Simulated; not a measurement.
# Hf6Si6Ni4, PBE: a self-consistent calculation at fixed positions

Program: an electronic-structure code (development build), plane waves with its own PAW datasets. The cell is strained, with displaced atoms. It was generated, and needn't be a real material.

## Input

Lengths are in Å, energies in eV and positions fractional. Keys for the starting density, mixing and convergence are left out.

```yaml
crystal:
  lattice:
    - [3.795542, -0.034409, -0.023942]
    - [1.94206, -4.890678, 0.045489]
    - [0.081261, 0.15152, -13.097904]
  atoms:
    - { symbol: Hf, position: [0.12255, 0.724256, 0.746641] }
    - { symbol: Hf, position: [0.846815, 0.2757, 0.250198] }
    - { symbol: Si, position: [0.834357, 0.330487, 0.751866] }
    - { symbol: Si, position: [0.184669, 0.660644, 0.250797] }
    - { symbol: Si, position: [0.118272, 0.778944, 0.963915] }
    - { symbol: Si, position: [0.867776, 0.219875, 0.461445] }
    - { symbol: Si, position: [0.905244, 0.218155, 0.03764] }
    - { symbol: Si, position: [0.109481, 0.777457, 0.535493] }
    - { symbol: Ni, position: [0.720484, 0.572241, 0.915633] }
    - { symbol: Ni, position: [0.279514, 0.42709, 0.412745] }
    - { symbol: Ni, position: [0.263397, 0.43025, 0.083267] }
    - { symbol: Ni, position: [0.732305, 0.569049, 0.582386] }
    - { symbol: Hf, position: [0.406493, 0.151326, 0.887354] }
    - { symbol: Hf, position: [0.584617, 0.858333, 0.384195] }
    - { symbol: Hf, position: [0.562821, 0.85407, 0.115522] }
    - { symbol: Hf, position: [0.422761, 0.146013, 0.624615] }
kpoints:
  mp_grid: { grid: [5, 4, 2], shift: [0.5, 0.0, 0.0] }
magnetization:
  spin_polarized: false
scf:
  occupations: { method: fermi_dirac }
  lower_state_search: "off"
hamiltonian:
  pseudopotentials: { kind: paw }
  xc: pbe
basis:
  ecutwfc: 420
```

## Result

- Free energy: -121515.1094 eV per cell, -7594.6943 eV per atom (its zero depends on the PAW datasets)
- Energy extrapolated to zero smearing: -121514.9883 eV per cell
- Valence electrons: 252
- k-points at the start of the run: 22
- Spin: not polarised

Electrons near each atom are the smooth valence density's integral over a sphere (radii in Å: Hf 1.40, Si 1.40, Ni 1.38). The spheres may overlap, only waves up to 11 Å⁻¹ are summed, and the values aren't ionic charges.

| Atom | Electrons |
|---|---|
| Hf 1 | 24.01 |
| Hf 2 | 24.04 |
| Si 3 | 3.78 |
| Si 4 | 3.77 |
| Si 5 | 4.03 |
| Si 6 | 4.00 |
| Si 7 | 4.08 |
| Si 8 | 4.00 |
| Ni 9 | 18.19 |
| Ni 10 | 18.19 |
| Ni 11 | 18.21 |
| Ni 12 | 18.16 |
| Hf 13 | 24.07 |
| Hf 14 | 24.08 |
| Hf 15 | 24.06 |
| Hf 16 | 24.07 |

Long-wave Fourier components of the smooth valence density, as the integral over the cell of the density times exp(-iG·r), in electrons:

| h k l | d, Å | Re | Im |
|---|---|---|---|
| 0 0 1 | 13.094 | 0.90 | 0.20 |
| 0 0 2 | 6.547 | -0.04 | -0.44 |
| 0 1 0 | 4.872 | -12.5 | -1.00 |
| 0 1 -1 | 4.602 | 8.42 | -1.01 |
| 0 1 1 | 4.531 | -8.55 | -1.00 |
| 0 0 3 | 4.365 | 5.83 | -1.69 |
| 0 1 -2 | 3.953 | -13.7 | 1.89 |
| 0 1 2 | 3.865 | -10.7 | 1.03 |
| 1 1 0 | 3.558 | -56.0 | 0.76 |
| 1 0 0 | 3.514 | -44.2 | -0.25 |
| 1 1 1 | 3.437 | -20.6 | -7.12 |
| 1 1 -1 | 3.431 | 18.5 | -0.04 |
| 1 0 1 | 3.412 | 21.2 | -0.93 |
| 1 0 -1 | 3.377 | -22.6 | -7.20 |

This state isn't known to be the ground state. Spin polarisation was switched off, and a magnetic state may lie much lower.
